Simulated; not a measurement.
# Bi2O9SrTa2, BLYP: a self-consistent calculation at fixed positions

Program: an electronic-structure code (development build), plane waves with its own PAW datasets. The cell is strained, with displaced atoms. It was generated, and needn't be a real material.

## Input

Lengths are in Å, energies in eV and positions fractional. Keys for the starting density, mixing and convergence are left out.

```yaml
crystal:
  lattice:
    - [-2.19993268, 2.06865991, 12.73717914]
    - [1.80488596, -1.90647047, 12.65014285]
    - [2.2267512, 1.93328898, -12.71184631]
  atoms:
    - { symbol: Bi, position: [0.18922737, 0.20612488, 0.9954572] }
    - { symbol: Bi, position: [0.8061476, 0.79505168, 0.00067724] }
    - { symbol: O, position: [0.50460045, 0.49163931, 0.99616511] }
    - { symbol: O, position: [0.35373446, 0.34177988, 0.00654316] }
    - { symbol: O, position: [0.66883775, 0.66019942, 0.01762526] }
    - { symbol: Sr, position: [0.01538862, 0.01503028, 0.02545011] }
    - { symbol: O, position: [0.73120535, 0.25075127, 0.48144605] }
    - { symbol: O, position: [0.23509099, 0.73994618, 0.47795134] }
    - { symbol: O, position: [0.59575035, 0.07765422, 0.51994484] }
    - { symbol: O, position: [0.0884828, 0.58732316, 0.51481249] }
    - { symbol: O, position: [0.41689204, 0.91677758, 0.49244519] }
    - { symbol: O, position: [0.92179279, 0.43374305, 0.50732681] }
    - { symbol: Ta, position: [0.42132318, 0.41829779, 0.0074641] }
    - { symbol: Ta, position: [0.58269117, 0.60131775, 0.01442672] }
kpoints:
  mp_grid: { grid: [5, 5, 6], shift: [0.0, 0.0, 0.5] }
magnetization:
  spin_polarized: false
scf:
  occupations: { method: fermi_dirac, width: 0.0141 }
  lower_state_search: "off"
hamiltonian:
  pseudopotentials: { kind: paw }
  xc: blyp
basis:
  ecutwfc: 420
```

## Result

- Free energy: -53455.2622 eV per cell, -3818.2330 eV per atom (its zero depends on the PAW datasets)
- Energy extrapolated to zero smearing: -53455.2622 eV per cell
- Valence electrons: 120
- k-points at the start of the run: 75
- Spin: not polarised

Electrons near each atom are the smooth valence density's integral over a sphere (radii in Å: Bi 1.40, O 0.95, Sr 1.40, Ta 1.40). The spheres may overlap, only waves up to 11 Å⁻¹ are summed, and the values aren't ionic charges.

| Atom | Electrons |
|---|---|
| Bi 1 | 12.49 |
| Bi 2 | 12.46 |
| O 3 | 5.73 |
| O 4 | 5.73 |
| O 5 | 5.74 |
| Sr 6 | 8.02 |
| O 7 | 5.61 |
| O 8 | 5.62 |
| O 9 | 5.78 |
| O 10 | 5.79 |
| O 11 | 5.77 |
| O 12 | 5.78 |
| Ta 13 | 11.92 |
| Ta 14 | 11.97 |

Long-wave Fourier components of the smooth valence density, as the integral over the cell of the density times exp(-iG·r), in electrons:

| h k l | d, Å | Re | Im |
|---|---|---|---|
| 1 1 -1 | 12.688 | 1.30 | -0.49 |
| 2 2 -2 | 6.344 | 4.55 | -0.09 |
| 3 3 -3 | 4.229 | -20.6 | -0.25 |
| 1 0 -1 | 3.999 | -12.7 | -0.53 |
| 0 1 0 | 3.961 | -13.6 | 0.80 |
| 1 0 0 | 3.961 | -12.2 | 0.30 |
| 0 1 -1 | 3.945 | -13.9 | -0.88 |
| 2 1 -2 | 3.683 | -5.26 | 0.49 |
| 2 1 -1 | 3.635 | -4.80 | -1.54 |
| 1 2 -2 | 3.599 | -4.04 | 0.87 |
| 1 2 -1 | 3.595 | -2.86 | -0.89 |
| 3 2 -3 | 3.205 | 27.4 | 0.41 |
| 4 4 -4 | 3.172 | -13.6 | 0.16 |
| 3 2 -2 | 3.162 | 26.8 | 0.07 |

This state isn't known to be the ground state.
